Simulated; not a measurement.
# Yb2Au6, PBE: a self-consistent calculation at fixed positions

Program: an electronic-structure code (development build), plane waves with its own PAW datasets. The cell is strained, with displaced atoms. It was generated, and needn't be a real material.

## Input

Lengths are in Å, energies in eV and positions fractional. Keys for the starting density, mixing and convergence are left out.

```yaml
crystal:
  lattice:
    - [6.011185, 0.043451, -0.066337]
    - [0.035807, 4.924802, -0.04611]
    - [-0.05632, -0.047504, 5.090972]
  atoms:
    - { symbol: Yb, position: [0.049867, 0.027587, 0.642947] }
    - { symbol: Yb, position: [0.511977, 0.542439, 0.343108] }
    - { symbol: Au, position: [0.247047, 0.981318, 0.143617] }
    - { symbol: Au, position: [0.779519, 0.958308, 0.183495] }
    - { symbol: Au, position: [0.730933, 0.507223, 0.867988] }
    - { symbol: Au, position: [0.293576, 0.566566, 0.783063] }
    - { symbol: Au, position: [0.993539, 0.528438, 0.362944] }
    - { symbol: Au, position: [0.517716, 0.070832, 0.662409] }
kpoints:
  mp_grid: { grid: [3, 4, 4], shift: [0.5, 0.5, 0.5] }
magnetization:
  spin_polarized: false
scf:
  occupations: { method: fermi_dirac }
  lower_state_search: "off"
hamiltonian:
  pseudopotentials: { kind: paw }
  xc: pbe
basis:
  ecutwfc: 420
```

## Result

- Free energy: -106488.9136 eV per cell, -13311.1142 eV per atom (its zero depends on the PAW datasets)
- Energy extrapolated to zero smearing: -106488.7539 eV per cell
- Valence electrons: 162
- k-points at the start of the run: 24
- Spin: not polarised

Electrons near each atom are the smooth valence density's integral over a sphere (radii in Å: Yb 1.40, Au 1.40). The spheres may overlap, only waves up to 11 Å⁻¹ are summed, and the values aren't ionic charges.

| Atom | Electrons |
|---|---|
| Yb 1 | 22.25 |
| Yb 2 | 22.30 |
| Au 3 | 17.94 |
| Au 4 | 17.97 |
| Au 5 | 17.96 |
| Au 6 | 18.06 |
| Au 7 | 17.97 |
| Au 8 | 17.95 |

Long-wave Fourier components of the smooth valence density, as the integral over the cell of the density times exp(-iG·r), in electrons:

| h k l | d, Å | Re | Im |
|---|---|---|---|
| 1 0 0 | 6.010 | -4.01 | -2.24 |
| 0 0 1 | 5.089 | -12.6 | 0.69 |
| 0 1 0 | 4.924 | -0.14 | 10.9 |
| 1 0 -1 | 3.926 | -12.8 | 5.94 |
| 1 0 1 | 3.842 | 6.01 | 4.52 |
| 1 1 0 | 3.836 | 19.0 | -8.77 |
| 1 -1 0 | 3.783 | 14.7 | -7.92 |
| 0 1 -1 | 3.572 | -9.00 | 0.18 |
| 0 1 1 | 3.506 | 14.3 | 9.19 |
| 1 1 -1 | 3.106 | -0.63 | -11.7 |
| 1 -1 1 | 3.036 | 0.00 | -10.6 |
| 1 -1 -1 | 3.035 | -6.96 | 0.46 |
| 1 1 1 | 3.022 | -3.36 | 1.33 |
| 2 0 0 | 3.005 | 8.72 | -6.68 |

This state isn't known to be the ground state.
